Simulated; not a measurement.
# K2La2Ti2O8, PBE: a self-consistent calculation at fixed positions

Program: an electronic-structure code (development build), plane waves with its own PAW datasets. The cell is strained, with displaced atoms. It was generated, and needn't be a real material.

## Input

Lengths are in Å, energies in eV and positions fractional. Keys for the starting density, mixing and convergence are left out.

```yaml
crystal:
  lattice:
    - [3.882632, -0.002109, 0.00096]
    - [-0.002109, 3.872723, 0.004632]
    - [0.003365, 0.016239, 13.541969]
  atoms:
    - { symbol: K, position: [0.256806, 0.230331, 0.598952] }
    - { symbol: K, position: [0.753918, 0.76201, 0.407522] }
    - { symbol: La, position: [0.249551, 0.252198, 0.894593] }
    - { symbol: La, position: [0.732606, 0.760871, 0.100795] }
    - { symbol: Ti, position: [0.717068, 0.743161, 0.742498] }
    - { symbol: Ti, position: [0.237689, 0.245264, 0.262739] }
    - { symbol: O, position: [0.763939, 0.248342, 0.774787] }
    - { symbol: O, position: [0.240811, 0.746118, 0.768466] }
    - { symbol: O, position: [0.248793, 0.763244, 0.227998] }
    - { symbol: O, position: [0.750259, 0.235211, 0.230264] }
    - { symbol: O, position: [0.257586, 0.249985, 0.389491] }
    - { symbol: O, position: [0.74721, 0.738128, 0.611657] }
    - { symbol: O, position: [0.255216, 0.250847, 0.066807] }
    - { symbol: O, position: [0.738101, 0.73942, 0.934889] }
kpoints:
  mp_grid: { grid: [5, 5, 2], shift: [0.5, 0.0, 0.0] }
magnetization:
  spin_polarized: false
scf:
  occupations: { method: fermi_dirac }
  lower_state_search: "off"
hamiltonian:
  pseudopotentials: { kind: paw }
  xc: pbe
basis:
  ecutwfc: 420
```

## Result

- Free energy: -25136.3378 eV per cell, -1795.4527 eV per atom (its zero depends on the PAW datasets)
- Energy extrapolated to zero smearing: -25136.3378 eV per cell
- Valence electrons: 112
- k-points at the start of the run: 26
- Spin: not polarised

Electrons near each atom are the smooth valence density's integral over a sphere (radii in Å: K 1.40, La 1.40, Ti 1.40, O 0.95). The spheres may overlap, only waves up to 11 Å⁻¹ are summed, and the values aren't ionic charges.

| Atom | Electrons |
|---|---|
| K 1 | 7.89 |
| K 2 | 7.89 |
| La 3 | 8.23 |
| La 4 | 8.23 |
| Ti 5 | 12.07 |
| Ti 6 | 12.17 |
| O 7 | 5.74 |
| O 8 | 5.74 |
| O 9 | 5.72 |
| O 10 | 5.72 |
| O 11 | 5.71 |
| O 12 | 5.67 |
| O 13 | 5.61 |
| O 14 | 5.63 |

Long-wave Fourier components of the smooth valence density, as its integral over the cell times exp(-iG·r), in electrons:

| h k l | d, Å | Re | Im |
|---|---|---|---|
| 0 0 1 | 13.542 | 5.70 | 0.48 |
| 0 0 2 | 6.771 | -23.0 | 0.57 |
| 0 0 3 | 4.514 | 2.28 | -0.59 |
| 1 0 0 | 3.883 | -1.93 | -0.20 |
| 0 1 0 | 3.873 | 1.50 | -0.01 |
| 1 0 1 | 3.733 | -14.1 | -1.17 |
| 1 0 -1 | 3.732 | 13.1 | 1.90 |
| 0 1 1 | 3.726 | -14.5 | -1.93 |
| 0 1 -1 | 3.721 | 13.2 | 2.14 |
| 0 0 4 | 3.385 | 5.14 | -0.79 |
| 1 0 2 | 3.369 | 2.47 | 1.82 |
| 1 0 -2 | 3.367 | -3.09 | -0.16 |
| 0 1 2 | 3.365 | 3.37 | -0.12 |
| 0 1 -2 | 3.358 | -4.35 | 1.22 |

This state isn't known to be the ground state.
